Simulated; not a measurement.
# NS2Cl6Sb, PBE: a self-consistent calculation at fixed positions

Program: an electronic-structure code (development build), plane waves with its own PAW datasets. The cell matches entry 4344270 of the Crystallography Open Database, at 1.031 times its volume per atom.

## Input

Lengths are in Å, energies in eV and positions fractional. Keys for the starting density, mixing and convergence are left out.

```yaml
crystal:
  lattice:
    - [0.0, 0.0, 7.142754]
    - [4.697346, -4.029039, 3.571377]
    - [4.697346, 4.029039, -3.571377]
  atoms:
    - { symbol: "N", position: [0.0, 0.5, 0.5] }
    - { symbol: S, position: [0.1834, 0.3166, 0.6834] }
    - { symbol: S, position: [0.8166, 0.6834, 0.3166] }
    - { symbol: Cl, position: [0.2947, 0.7053, 0.2947] }
    - { symbol: Cl, position: [0.7053, 0.2947, 0.7053] }
    - { symbol: Sb, position: [0.0, 0.0, 0.0] }
    - { symbol: Cl, position: [0.2389, 0.1778, 0.1778] }
    - { symbol: Cl, position: [0.2389, 0.8222, 0.8222] }
    - { symbol: Cl, position: [0.7611, 0.1778, 0.1778] }
    - { symbol: Cl, position: [0.7611, 0.8222, 0.8222] }
kpoints:
  mp_grid: { grid: [4, 3, 3], shift: [0.5, 0.0, 0.0] }
magnetization:
  spin_polarized: false
scf:
  occupations: { method: fermi_dirac }
  lower_state_search: "off"
hamiltonian:
  pseudopotentials: { kind: paw }
  xc: pbe
basis:
  ecutwfc: 420
```

## Result

- Free energy: -15152.7716 eV per cell, -1515.2772 eV per atom (its zero depends on the PAW datasets)
- Energy extrapolated to zero smearing: -15152.7715 eV per cell
- Valence electrons: 74
- k-points at the start of the run: 12
- Spin: not polarised

Electrons near each atom are the smooth valence density's integral over a sphere (radii in Å: N 1.02, S 1.32, Cl 1.28, Sb 1.40). The spheres may overlap, only waves up to 11 Å⁻¹ are summed, and the values aren't ionic charges.

| Atom | Electrons |
|---|---|
| N 1 | 5.48 |
| S 2 | 5.89 |
| S 3 | 5.89 |
| Cl 4 | 6.21 |
| Cl 5 | 6.21 |
| Sb 6 | 13.23 |
| Cl 7 | 6.21 |
| Cl 8 | 6.21 |
| Cl 9 | 6.21 |
| Cl 10 | 6.21 |

Long-wave Fourier components of the smooth valence density, as its integral over the cell times exp(-iG·r), in electrons:

| h k l | d, Å | Re | Im |
|---|---|---|---|
| 0 0 1 | 6.116 | 11.5 | 0.00 |
| 0 1 0 | 6.116 | 11.5 | 0.00 |
| 1 0 -1 | 5.686 | 11.2 | 0.00 |
| 1 1 0 | 5.686 | 11.2 | 0.00 |
| 1 0 0 | 5.345 | 18.5 | 0.00 |
| 1 1 -1 | 5.345 | 18.5 | 0.00 |
| 0 1 1 | 4.697 | 21.1 | 0.00 |
| 0 1 -1 | 4.029 | 20.4 | 0.00 |
| 2 1 -1 | 3.571 | 11.1 | 0.00 |
| 1 0 -2 | 3.528 | 12.8 | 0.00 |
| 1 1 1 | 3.528 | 12.8 | 0.00 |
| 1 2 0 | 3.528 | 12.8 | 0.00 |
| 1 -1 -1 | 3.528 | 12.8 | 0.00 |
| 1 0 1 | 3.287 | 3.24 | 0.00 |

This state isn't known to be the ground state.
